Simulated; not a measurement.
# Bi2O3SBr2Sr2, a composed functional: a self-consistent calculation at fixed positions

Program: an electronic-structure code (development build), plane waves with its own PAW datasets. The cell is a crystal's, with a point defect. It was generated, and needn't be a real material.

## Input

Lengths are in Å, energies in eV and positions fractional. Keys for the starting density, mixing and convergence are left out.

```yaml
crystal:
  lattice:
    - [5.929718, -0.064224, -0.009091]
    - [3.036263, -6.808318, 0.051264]
    - [0.008899, 0.04914, -5.810654]
  atoms:
    - { symbol: Bi, position: [0.058225, 0.824485, 0.765766] }
    - { symbol: Bi, position: [0.924586, 0.131978, 0.229974] }
    - { symbol: O, position: [0.261776, 0.990817, 0.991059] }
    - { symbol: O, position: [0.747628, 0.99379, 0.508165] }
    - { symbol: S, position: [0.760145, 0.996558, 0.971939] }
    - { symbol: O, position: [0.250151, 0.014931, 0.504104] }
    - { symbol: Br, position: [0.746095, 0.512885, 0.771147] }
    - { symbol: Br, position: [0.248403, 0.469972, 0.262668] }
    - { symbol: Sr, position: [0.410344, 0.202602, 0.737109] }
    - { symbol: Sr, position: [0.608713, 0.813689, 0.250168] }
kpoints:
  mp_grid: { grid: [2, 2, 2], shift: [0, 0, 0] }
magnetization:
  spin_polarized: false
scf:
  occupations: { method: cold, width: 0.2278 }
hamiltonian:
  pseudopotentials: { kind: paw }
  xc:
    exchange: hjs_pbesol
    correlation: pbesol
    exx: { coeff: 0.177, omega: 0.176 }
basis:
  ecutwfc: 420
```

## Result

The hybrid ran on the mesh above. Its free energy and density were then corrected to a 4×3×3 mesh, by adding the change that a PBEsol run showed between the two meshes.

- Free energy: -39627.3511 eV per cell, -3962.7351 eV per atom (its zero depends on the PAW datasets)
- Valence electrons: 88
- k-points at the start of the run: 8
- Spin: not polarised

Electrons near each atom are the smooth valence density's integral over a sphere (radii in Å: Bi 1.40, O 0.95, S 1.32, Br 1.40, Sr 1.40). The spheres may overlap, only waves up to 11 Å⁻¹ are summed, and the values aren't ionic charges.

| Atom | Electrons |
|---|---|
| Bi 1 | 12.99 |
| Bi 2 | 12.84 |
| O 3 | 5.59 |
| O 4 | 5.65 |
| S 5 | 6.26 |
| O 6 | 5.56 |
| Br 7 | 6.05 |
| Br 8 | 6.05 |
| Sr 9 | 8.20 |
| Sr 10 | 8.17 |

Long-wave Fourier components of the smooth valence density, as its integral over the cell times exp(-iG·r), in electrons:

| h k l | d, Å | Re | Im |
|---|---|---|---|
| 0 1 0 | 6.774 | 30.7 | 1.15 |
| 0 0 1 | 5.810 | 1.40 | 1.61 |
| 1 1 0 | 5.475 | 5.40 | 4.05 |
| 1 0 0 | 5.389 | 9.07 | 0.86 |
| 0 1 -1 | 4.447 | 5.88 | 2.89 |
| 0 1 1 | 4.374 | -6.55 | -0.28 |
| 1 1 -1 | 3.992 | 12.1 | -1.91 |
| 1 1 1 | 3.977 | -5.75 | -2.95 |
| 1 0 1 | 3.970 | 8.46 | -0.05 |
| 1 0 -1 | 3.932 | -3.75 | 0.10 |
| 1 2 0 | 3.630 | 4.47 | -1.38 |
| 1 -1 0 | 3.556 | 7.46 | -1.75 |
| 0 2 0 | 3.387 | 10.3 | 0.04 |
| 1 2 -1 | 3.095 | 32.3 | 2.61 |

This state isn't known to be the ground state.
